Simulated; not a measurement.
# Mn2Fe4Si2, PBE: a self-consistent calculation at fixed positions

Program: an electronic-structure code (development build), plane waves with its own PAW datasets. The cell is strained, with displaced atoms. It was generated, and needn't be a real material.

## Input

Lengths are in Å, energies in eV and positions fractional. Keys for the starting density, mixing and convergence are left out.

```yaml
crystal:
  lattice:
    - [-5.369354, 2.829164, 2.735191]
    - [2.742867, 0.021175, 2.830395]
    - [2.732021, 2.891832, 0.03202]
  atoms:
    - { symbol: Mn, position: [0.000885, 0.974815, 0.022331] }
    - { symbol: Mn, position: [0.500487, 0.482732, 0.511992] }
    - { symbol: Fe, position: [0.136692, 0.397577, 0.364812] }
    - { symbol: Fe, position: [0.598232, 0.86627, 0.876276] }
    - { symbol: Fe, position: [0.382561, 0.068132, 0.138276] }
    - { symbol: Fe, position: [0.86905, 0.627334, 0.614091] }
    - { symbol: Si, position: [0.249087, 0.770988, 0.723911] }
    - { symbol: Si, position: [0.756898, 0.226182, 0.29197] }
kpoints:
  mp_grid: { grid: [3, 5, 5], shift: [0.5, 0.0, 0.5] }
magnetization:
  spin_polarized: false
scf:
  occupations: { method: fermi_dirac }
  lower_state_search: "off"
hamiltonian:
  pseudopotentials: { kind: paw }
  xc: pbe
basis:
  ecutwfc: 420
```

## Result

- Free energy: -26991.8053 eV per cell, -3373.9757 eV per atom (its zero depends on the PAW datasets)
- Energy extrapolated to zero smearing: -26991.5202 eV per cell
- Valence electrons: 102
- k-points at the start of the run: 38
- Spin: not polarised

Electrons near each atom are the smooth valence density's integral over a sphere (radii in Å: Mn 1.40, Fe 1.40, Si 1.40). The spheres may overlap, only waves up to 11 Å⁻¹ are summed, and the values aren't ionic charges.

| Atom | Electrons |
|---|---|
| Mn 1 | 15.04 |
| Mn 2 | 15.28 |
| Fe 3 | 16.38 |
| Fe 4 | 16.41 |
| Fe 5 | 16.46 |
| Fe 6 | 16.34 |
| Si 7 | 4.12 |
| Si 8 | 3.94 |

Long-wave Fourier components of the smooth valence density, as the integral over the cell of the density times exp(-iG·r), in electrons:

| h k l | d, Å | Re | Im |
|---|---|---|---|
| 1 0 0 | 6.363 | -3.14 | -1.79 |
| 0 0 1 | 3.442 | -1.44 | -2.63 |
| 0 1 0 | 3.390 | 1.37 | 6.09 |
| 1 -1 -1 | 3.328 | -3.94 | -1.05 |
| 0 1 1 | 3.265 | 23.5 | 1.10 |
| 1 -1 0 | 3.232 | 12.7 | -2.04 |
| 1 0 -1 | 3.213 | 18.6 | 1.88 |
| 2 0 0 | 3.181 | 21.5 | 0.64 |
| 1 0 1 | 2.871 | -22.5 | -3.87 |
| 1 1 0 | 2.798 | -21.5 | -1.16 |
| 2 -1 -1 | 2.710 | -20.9 | 0.66 |
| 1 1 1 | 2.610 | 1.85 | -3.96 |
| 2 -1 0 | 2.550 | 6.66 | 0.89 |
| 2 0 -1 | 2.510 | 4.53 | -3.03 |

This state isn't known to be the ground state. Spin polarisation was switched off, and a magnetic state may lie much lower.
